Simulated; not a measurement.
# Ru3LuB2, a composed functional: a self-consistent calculation at fixed positions

Program: an electronic-structure code (development build), plane waves with its own PAW datasets. The cell is a slab in vacuum. It was generated, and needn't be a real material.

## Input

Lengths are in Å, energies in eV and positions fractional. Keys for the starting density, mixing and convergence are left out.

```yaml
crystal:
  lattice:
    - [5.579963, 0.0, 0.0]
    - [2.742347, -4.806471, 0.0]
    - [0.0, 0.0, 11.126644]
  atoms:
    - { symbol: Ru, position: [0.543517, 0.513178, 0.203589] }
    - { symbol: Ru, position: [0.955512, 0.567367, 0.186797] }
    - { symbol: Ru, position: [0.488463, 0.994515, 0.230338] }
    - { symbol: Lu, position: [0.052278, 0.995591, 0.084469] }
    - { symbol: B, position: [0.368267, 0.325785, 0.065488] }
    - { symbol: B, position: [0.67105, 0.68354, 0.051494] }
kpoints:
  mp_grid: { grid: [4, 4, 1], shift: [0.0, 0.0, 0.0] }
magnetization:
  spin_polarized: false
scf:
  occupations: { method: fermi_dirac }
  lower_state_search: "off"
hamiltonian:
  pseudopotentials: { kind: paw }
  xc:
    exchange: { pbe: { weight: 1.0, kappa: 0.466, mu: 0.1024 } }
    correlation: { pbe: { weight: 1.0, beta: 0.0827 } }
basis:
  ecutwfc: 420
```

## Result

- Free energy: -32198.2613 eV per cell, -5366.3769 eV per atom (its zero depends on the PAW datasets)
- Energy extrapolated to zero smearing: -32198.1103 eV per cell
- Valence electrons: 79
- k-points at the start of the run: 10
- Spin: not polarised

Electrons near each atom are the smooth valence density's integral over a sphere (radii in Å: Ru 1.40, Lu 1.40, B 1.15). The spheres may overlap, only waves up to 11 Å⁻¹ are summed, and the values aren't ionic charges.

| Atom | Electrons |
|---|---|
| Ru 1 | 15.10 |
| Ru 2 | 15.19 |
| Ru 3 | 14.92 |
| Lu 4 | 22.71 |
| B 5 | 2.24 |
| B 6 | 2.51 |

Long-wave Fourier components of the smooth valence density, as its integral over the cell times exp(-iG·r), in electrons:

| h k l | d, Å | Re | Im |
|---|---|---|---|
| 0 0 1 | 11.127 | 38.2 | -58.4 |
| 0 0 2 | 5.563 | -20.1 | -43.0 |
| 1 0 0 | 4.847 | 4.33 | -0.26 |
| 0 1 0 | 4.806 | 7.22 | 7.57 |
| 1 1 0 | 4.805 | 4.30 | -9.96 |
| 1 0 1 | 4.443 | 16.1 | 0.59 |
| 1 0 -1 | 4.443 | 11.8 | -6.86 |
| 0 1 1 | 4.412 | 15.7 | 3.17 |
| 0 1 -1 | 4.412 | 3.01 | 2.80 |
| 1 1 1 | 4.411 | 5.08 | -2.59 |
| 1 1 -1 | 4.411 | 18.5 | -8.86 |
| 0 0 3 | 3.709 | -22.6 | -0.49 |
| 1 0 2 | 3.654 | 17.8 | -19.9 |
| 1 0 -2 | 3.654 | 21.2 | 6.80 |

This state isn't known to be the ground state.
